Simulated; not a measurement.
# O12Si4Ti4, PBE: a self-consistent calculation at fixed positions

Program: an electronic-structure code (development build), plane waves with its own PAW datasets. The cell is a known structure type with other elements put in, at an estimated volume. It was generated, and needn't be a real material.

## Input

Lengths are in Å, energies in eV and positions fractional. Keys for the starting density, mixing and convergence are left out.

```yaml
crystal:
  lattice:
    - [4.81218007, 8.47383858, 0.0]
    - [0.0, 8.47383858, 2.94233273]
    - [4.81218007, 0.0, 2.94233273]
  atoms:
    - { symbol: O, position: [0.06, 0.19, 0.81], spin: 0.0 }
    - { symbol: O, position: [0.56, 0.69, 0.31], spin: 0.0 }
    - { symbol: O, position: [0.44, 0.31, 0.69], spin: 0.0 }
    - { symbol: O, position: [0.94, 0.81, 0.19], spin: 0.0 }
    - { symbol: O, position: [0.43255, 0.65125, 0.84875], spin: 0.0 }
    - { symbol: O, position: [0.93255, 0.15125, 0.34875], spin: 0.0 }
    - { symbol: O, position: [0.06745, 0.84875, 0.65125], spin: 0.0 }
    - { symbol: O, position: [0.56745, 0.34875, 0.15125], spin: 0.0 }
    - { symbol: O, position: [0.09875, 0.31745, 0.18255], spin: 0.0 }
    - { symbol: O, position: [0.59875, 0.81745, 0.68255], spin: 0.0 }
    - { symbol: O, position: [0.40125, 0.18255, 0.31745], spin: 0.0 }
    - { symbol: O, position: [0.90125, 0.68255, 0.81745], spin: 0.0 }
    - { symbol: Si, position: [0.41215, 0.83785, 0.66215], spin: 0.0 }
    - { symbol: Si, position: [0.91215, 0.33785, 0.16215], spin: 0.0 }
    - { symbol: Si, position: [0.08785, 0.66215, 0.83785], spin: 0.0 }
    - { symbol: Si, position: [0.58785, 0.16215, 0.33785], spin: 0.0 }
    - { symbol: Ti, position: [0.25, 0.75, 0.25], spin: 1.0 }
    - { symbol: Ti, position: [0.75, 0.25, 0.75], spin: 1.0 }
    - { symbol: Ti, position: [0.0, 0.5, 0.5], spin: -1.0 }
    - { symbol: Ti, position: [0.5, 0.0, 0.0], spin: -1.0 }
kpoints:
  mp_grid: { grid: [4, 4, 4], shift: [0.0, 0.5, 0.5] }
magnetization:
  spin_polarized: true
scf:
  occupations: { method: fermi_dirac, width: 0.1051 }
hamiltonian:
  pseudopotentials: { kind: paw }
  xc: pbe
basis:
  ecutwfc: 420
```

## Result

- Free energy: -19365.0897 eV per cell, -968.2545 eV per atom (its zero depends on the PAW datasets)
- Energy extrapolated to zero smearing: -19364.8410 eV per cell
- Valence electrons: 136
- k-points at the start of the run: 22
- Spin: collinear
- Total spin moment of the cell: about 0.0 μB

Electrons near each atom are the smooth valence density's integral over a sphere (radii in Å: O 0.95, Si 1.40, Ti 1.40). The spheres may overlap, only waves up to 11 Å⁻¹ are summed, and the values aren't ionic charges. The spin moments are the program's own, from other spheres that don't overlap.

| Atom | Electrons | Spin moment, μB |
|---|---|---|
| O 1 | 5.77 | 0.00 |
| O 2 | 5.77 | 0.00 |
| O 3 | 5.77 | 0.00 |
| O 4 | 5.77 | 0.00 |
| O 5 | 5.86 | -0.01 |
| O 6 | 5.86 | -0.01 |
| O 7 | 5.86 | -0.01 |
| O 8 | 5.86 | -0.01 |
| O 9 | 5.86 | 0.01 |
| O 10 | 5.86 | 0.01 |
| O 11 | 5.86 | 0.01 |
| O 12 | 5.86 | 0.01 |
| Si 13 | 5.46 | 0.00 |
| Si 14 | 5.46 | 0.00 |
| Si 15 | 5.46 | 0.00 |
| Si 16 | 5.46 | 0.00 |
| Ti 17 | 11.69 | 0.84 |
| Ti 18 | 11.69 | 0.84 |
| Ti 19 | 11.69 | -0.84 |
| Ti 20 | 11.69 | -0.84 |

Long-wave Fourier components of the smooth valence density, as its integral over the cell times exp(-iG·r), in electrons:

| h k l | d, Å | Re | Im |
|---|---|---|---|
| 1 0 1 | 4.812 | -24.1 | 0.00 |
| 2 2 0 | 4.237 | 28.5 | 0.00 |
| 2 1 1 | 4.184 | -8.83 | 0.00 |
| 0 1 -1 | 4.184 | 8.83 | 0.00 |
| 1 2 -1 | 3.180 | -50.3 | 0.00 |
| 3 2 1 | 3.180 | -50.3 | 0.00 |
| 0 1 1 | 2.942 | 7.61 | 0.00 |
| 1 1 2 | 2.510 | -10.0 | 0.00 |
| 1 -1 0 | 2.510 | -10.0 | 0.00 |
| 4 3 1 | 2.436 | -40.7 | 0.00 |
| 2 3 -1 | 2.436 | 40.7 | 0.00 |
| 2 1 -1 | 2.417 | -4.38 | 0.00 |
| 2 3 1 | 2.417 | -4.38 | 0.00 |
| 0 2 0 | 2.407 | -26.7 | 0.00 |

This state isn't known to be the ground state.
